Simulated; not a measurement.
# N2, a composed functional: a self-consistent calculation at fixed positions

Program: an electronic-structure code (development build), plane waves with its own PAW datasets. The system is an isolated atom, molecule or cluster in a periodic box.

## Input

Lengths are in Å, energies in eV and positions fractional. Keys for the starting density, mixing and convergence are left out.

```yaml
crystal:
  lattice:
    - [10.546716, 0.0, 0.0]
    - [0.0, 8.764725, 0.0]
    - [0.0, 0.0, 10.951571]
  atoms:
    - { symbol: "N", position: [0.118164, 0.09534, 0.47713] }
    - { symbol: "N", position: [0.973164, 0.05464, 0.528688] }
kpoints:
  mp_grid: { grid: [1, 1, 1], shift: [0.0, 0.0, 0.0] }
magnetization:
  spin_polarized: false
scf:
  occupations: { method: gaussian, width: 0.0312 }
  lower_state_search: "off"
hamiltonian:
  pseudopotentials: { kind: paw }
  xc: { exchange: r2scan, correlation: pbe }
basis:
  ecutwfc: 500
```

## Result

- Free energy: -761.4890 eV per cell, -380.7445 eV per atom (its zero depends on the PAW datasets)
- Energy extrapolated to zero smearing: -761.4890 eV per cell
- Valence electrons: 10
- k-points at the start of the run: 1
- Spin: not polarised

Electrons near each atom are the smooth valence density's integral over a sphere (radii in Å: N 1.02). The spheres may overlap, only waves up to 11 Å⁻¹ are summed, and the values aren't ionic charges.

| Atom | Electrons |
|---|---|
| N 1 | 4.20 |
| N 2 | 4.20 |

Long-wave Fourier components of the smooth valence density, as its integral over the cell times exp(-iG·r), in electrons:

| h k l | d, Å | Re | Im |
|---|---|---|---|
| 0 0 1 | 10.952 | -9.50 | 0.17 |
| 1 0 0 | 10.547 | 8.27 | -2.44 |
| 0 1 0 | 8.765 | 8.33 | -4.24 |
| 1 0 1 | 7.597 | -8.44 | 2.66 |
| 1 0 -1 | 7.597 | -7.28 | 2.00 |
| 0 1 1 | 6.843 | -8.01 | 4.27 |
| 0 1 -1 | 6.843 | -7.83 | 3.81 |
| 1 1 0 | 6.741 | 5.50 | -5.21 |
| 1 -1 0 | 6.741 | 8.43 | 1.57 |
| 1 1 1 | 5.741 | -5.68 | 5.59 |
| 1 1 -1 | 5.741 | -4.75 | 4.34 |
| 1 -1 1 | 5.741 | -8.50 | -1.42 |
| 1 -1 -1 | 5.741 | -7.55 | -1.55 |
| 0 0 2 | 5.476 | 8.17 | -0.30 |

This state isn't known to be the ground state.
